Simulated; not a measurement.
# Si2Au2Yb2, PBE: a self-consistent calculation at fixed positions

Program: an electronic-structure code (development build), plane waves with its own PAW datasets. The cell is strained, with displaced atoms. It was generated, and needn't be a real material.

## Input

Lengths are in Å, energies in eV and positions fractional. Keys for the starting density, mixing and convergence are left out.

```yaml
crystal:
  lattice:
    - [-2.230378, 3.570718, 3.849023]
    - [4.464773, -0.000424, 0.002725]
    - [2.229701, 3.571676, -3.850305]
  atoms:
    - { symbol: Si, position: [0.646201, 0.356265, 0.976677] }
    - { symbol: Si, position: [0.032918, 0.352087, 0.356088] }
    - { symbol: Au, position: [0.230367, 0.004358, 0.226459] }
    - { symbol: Au, position: [0.780187, 0.003429, 0.769423] }
    - { symbol: Yb, position: [0.653331, 0.645681, 0.377268] }
    - { symbol: Yb, position: [0.205719, 0.725331, 0.802608] }
kpoints:
  mp_grid: { grid: [4, 5, 4], shift: [0.5, 0.0, 0.5] }
magnetization:
  spin_polarized: false
scf:
  occupations: { method: fermi_dirac }
  lower_state_search: "off"
hamiltonian:
  pseudopotentials: { kind: paw }
  xc: pbe
basis:
  ecutwfc: 420
```

## Result

- Free energy: -55164.6753 eV per cell, -9194.1125 eV per atom (its zero depends on the PAW datasets)
- Energy extrapolated to zero smearing: -55164.5627 eV per cell
- Valence electrons: 94
- k-points at the start of the run: 40
- Spin: not polarised

Electrons near each atom are the smooth valence density's integral over a sphere (radii in Å: Si 1.40, Au 1.40, Yb 1.40). The spheres may overlap, only waves up to 11 Å⁻¹ are summed, and the values aren't ionic charges.

| Atom | Electrons |
|---|---|
| Si 1 | 3.33 |
| Si 2 | 3.35 |
| Au 3 | 17.97 |
| Au 4 | 17.97 |
| Yb 5 | 22.07 |
| Yb 6 | 22.04 |

Long-wave Fourier components of the smooth valence density, as its integral over the cell times exp(-iG·r), in electrons:

| h k l | d, Å | Re | Im |
|---|---|---|---|
| 0 0 1 | 5.238 | -2.83 | 3.47 |
| 1 0 0 | 5.236 | -0.14 | -1.46 |
| 0 1 0 | 3.865 | 11.6 | 29.6 |
| 1 -1 -1 | 3.861 | 5.61 | 26.4 |
| 1 0 -1 | 3.851 | 7.97 | -27.1 |
| 1 -1 0 | 3.786 | 3.29 | -3.33 |
| 0 1 1 | 3.786 | 2.35 | 0.71 |
| 1 0 1 | 3.571 | 7.65 | -3.80 |
| 0 1 -1 | 2.701 | 14.9 | -8.70 |
| 1 1 0 | 2.701 | 12.7 | -8.88 |
| 1 -1 -2 | 2.699 | 13.2 | -5.05 |
| 2 -1 -1 | 2.698 | 12.2 | -5.33 |
| 1 -1 1 | 2.623 | -33.4 | -25.6 |
| 1 1 1 | 2.622 | -27.2 | 30.0 |

This state isn't known to be the ground state.
